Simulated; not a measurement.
# W2Ba4Mn2O12, PBE +U: a self-consistent calculation at fixed positions

Program: an electronic-structure code (development build), plane waves with its own PAW datasets. The cell is a known structure type with other elements put in, at an estimated volume. It was generated, and needn't be a real material.

## Input

Lengths are in Å, energies in eV and positions fractional. Keys for the starting density, mixing and convergence are left out.

```yaml
crystal:
  lattice:
    - [4.04646329, 4.04646329, 8.09292657]
    - [-4.04646329, 4.04646329, 0.0]
    - [4.04646329, 4.04646329, 0.0]
  atoms:
    - { symbol: W, position: [0.0, 0.0, 0.0], spin: 1.0 }
    - { symbol: W, position: [0.5, 0.5, 0.0], spin: -1.0 }
    - { symbol: Ba, position: [0.25, 0.0, 0.25] }
    - { symbol: Ba, position: [0.75, 0.5, 0.25] }
    - { symbol: Ba, position: [0.25, 0.5, 0.75] }
    - { symbol: Ba, position: [0.75, 0.0, 0.75] }
    - { symbol: Mn, position: [0.0, 0.5, 0.5], spin: 4.5 }
    - { symbol: Mn, position: [0.5, 0.0, 0.5], spin: -4.5 }
    - { symbol: O, position: [0.0, 0.776, 0.224] }
    - { symbol: O, position: [0.5, 0.276, 0.224] }
    - { symbol: O, position: [0.0, 0.224, 0.224] }
    - { symbol: O, position: [0.5, 0.724, 0.224] }
    - { symbol: O, position: [0.0, 0.224, 0.776] }
    - { symbol: O, position: [0.5, 0.724, 0.776] }
    - { symbol: O, position: [0.0, 0.776, 0.776] }
    - { symbol: O, position: [0.5, 0.276, 0.776] }
    - { symbol: O, position: [0.224, 0.0, 0.776] }
    - { symbol: O, position: [0.724, 0.5, 0.776] }
    - { symbol: O, position: [0.276, 0.5, 0.224] }
    - { symbol: O, position: [0.776, 0.0, 0.224] }
kpoints:
  mp_grid: { grid: [3, 3, 4], shift: [0.0, 0.0, 0.5] }
magnetization:
  spin_polarized: true
scf:
  occupations: { method: fermi_dirac }
hamiltonian:
  pseudopotentials: { kind: paw }
  xc: pbe
  hubbard:
    projectors: all-electron-ortho-atomic
    sites:
      - { species: Mn, l: d, u_eff: 3.32 }
      - { species: O, l: p, u_eff: 5.15 }
basis:
  ecutwfc: 420
```

## Result

- Free energy: -59167.8540 eV per cell, -2958.3927 eV per atom (its zero depends on the PAW datasets)
- Energy extrapolated to zero smearing: -59167.8540 eV per cell
- Valence electrons: 170
- k-points at the start of the run: 12
- Spin: collinear
- Total spin moment of the cell: about 0.0 μB

Electrons near each atom are the smooth valence density's integral over a sphere (radii in Å: W 1.40, Ba 1.40, Mn 1.40, O 0.95). The spheres may overlap, only waves up to 11 Å⁻¹ are summed, and the values aren't ionic charges. The spin moments are the program's own, from other spheres that don't overlap.

| Atom | Electrons | Spin moment, μB |
|---|---|---|
| W 1 | 14.78 | 0.00 |
| W 2 | 14.78 | 0.00 |
| Ba 3 | 7.40 | 0.00 |
| Ba 4 | 7.40 | 0.00 |
| Ba 5 | 7.40 | 0.00 |
| Ba 6 | 7.40 | 0.00 |
| Mn 7 | 13.95 | 4.31 |
| Mn 8 | 13.95 | -4.31 |
| O 9 | 5.90 | 0.02 |
| O 10 | 5.90 | -0.02 |
| O 11 | 5.90 | 0.02 |
| O 12 | 5.90 | -0.02 |
| O 13 | 5.90 | 0.02 |
| O 14 | 5.90 | -0.02 |
| O 15 | 5.90 | 0.02 |
| O 16 | 5.90 | -0.02 |
| O 17 | 5.90 | -0.01 |
| O 18 | 5.90 | 0.01 |
| O 19 | 5.90 | 0.01 |
| O 20 | 5.90 | -0.01 |

Long-wave Fourier components of the smooth valence density, as the integral over the cell of the density times exp(-iG·r), in electrons:

| h k l | d, Å | Re | Im |
|---|---|---|---|
| 0 0 1 | 4.673 | 5.92 | 0.00 |
| 1 1 0 | 4.673 | 5.92 | 0.00 |
| 1 -1 0 | 4.673 | 5.92 | 0.00 |
| 2 0 1 | 4.673 | 5.92 | 0.00 |
| 1 1 1 | 4.046 | 43.0 | 0.00 |
| 1 -1 1 | 4.046 | 43.0 | 0.00 |
| 2 0 0 | 4.046 | 43.0 | 0.00 |
| 0 2 0 | 2.861 | 30.0 | 0.00 |
| 2 0 2 | 2.861 | 30.0 | 0.00 |
| 1 1 -1 | 2.861 | 30.0 | 0.00 |
| 1 -1 -1 | 2.861 | 30.0 | 0.00 |
| 3 1 1 | 2.861 | 30.0 | 0.00 |
| 3 -1 1 | 2.861 | 30.0 | 0.00 |
| 0 2 1 | 2.440 | -9.42 | 0.00 |

This state isn't known to be the ground state.
